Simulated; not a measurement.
# Cs2F6Pb2, a composed functional: a self-consistent calculation at fixed positions

Program: an electronic-structure code (development build), plane waves with its own PAW datasets. The cell is strained, with displaced atoms. It was generated, and needn't be a real material.

## Input

Lengths are in Å, energies in eV and positions fractional. Keys for the starting density, mixing and convergence are left out.

```yaml
crystal:
  lattice:
    - [9.735147, -0.052956, -0.014213]
    - [-0.026478, 4.85528, -0.001089]
    - [-0.007107, -0.001089, 4.844164]
  atoms:
    - { symbol: Cs, position: [0.240885, 0.490133, 0.514167] }
    - { symbol: Cs, position: [0.758477, 0.494034, 0.499016] }
    - { symbol: F, position: [0.249009, 0.987347, 0.992113] }
    - { symbol: F, position: [0.747467, 0.012124, 0.000861] }
    - { symbol: F, position: [0.001548, 0.496452, 0.002302] }
    - { symbol: F, position: [0.504211, 0.496768, 0.999909] }
    - { symbol: F, position: [0.000295, 0.015467, 0.492135] }
    - { symbol: F, position: [0.499137, 0.01395, 0.49435] }
    - { symbol: Pb, position: [0.003205, 0.990182, 0.987704] }
    - { symbol: Pb, position: [0.492896, 0.99574, 0.991917] }
kpoints:
  mp_grid: { grid: [2, 4, 4], shift: [0.5, 0.5, 0.5] }
magnetization:
  spin_polarized: false
scf:
  occupations: { method: cold, width: 0.0167 }
  lower_state_search: "off"
hamiltonian:
  pseudopotentials: { kind: paw }
  xc: { exchange: { rpw86: 0.31, b88: 0.69 }, correlation: pbesol }
basis:
  ecutwfc: 420
```

## Result

- Free energy: -40273.4759 eV per cell, -4027.3476 eV per atom (its zero depends on the PAW datasets)
- Energy extrapolated to zero smearing: -40273.4759 eV per cell
- Valence electrons: 88
- k-points at the start of the run: 16
- Spin: not polarised

Electrons near each atom are the smooth valence density's integral over a sphere (radii in Å: Cs 1.40, F 0.96, Pb 1.40). The spheres may overlap, only waves up to 11 Å⁻¹ are summed, and the values aren't ionic charges.

| Atom | Electrons |
|---|---|
| Cs 1 | 6.67 |
| Cs 2 | 6.67 |
| F 3 | 6.68 |
| F 4 | 6.66 |
| F 5 | 6.67 |
| F 6 | 6.67 |
| F 7 | 6.67 |
| F 8 | 6.67 |
| Pb 9 | 11.82 |
| Pb 10 | 11.82 |

Long-wave Fourier components of the smooth valence density, as the integral over the cell of the density times exp(-iG·r), in electrons:

| h k l | d, Å | Re | Im |
|---|---|---|---|
| 1 0 0 | 9.735 | 0.78 | -0.72 |
| 2 0 0 | 4.867 | 22.8 | -0.25 |
| 0 1 0 | 4.855 | 22.7 | -1.11 |
| 0 0 1 | 4.844 | 22.7 | 1.44 |
| 1 -1 0 | 4.364 | -1.54 | -1.04 |
| 1 0 -1 | 4.342 | -1.50 | -0.58 |
| 1 0 1 | 4.332 | 0.24 | -0.38 |
| 1 1 0 | 4.326 | 0.26 | -0.54 |
| 2 -1 0 | 3.456 | 12.7 | 0.90 |
| 2 0 -1 | 3.438 | 12.5 | -0.21 |
| 0 1 -1 | 3.430 | 12.6 | 1.38 |
| 2 0 1 | 3.429 | 12.5 | -0.38 |
| 0 1 1 | 3.428 | 12.4 | 2.59 |
| 2 1 0 | 3.419 | 12.4 | 0.41 |

This state isn't known to be the ground state.
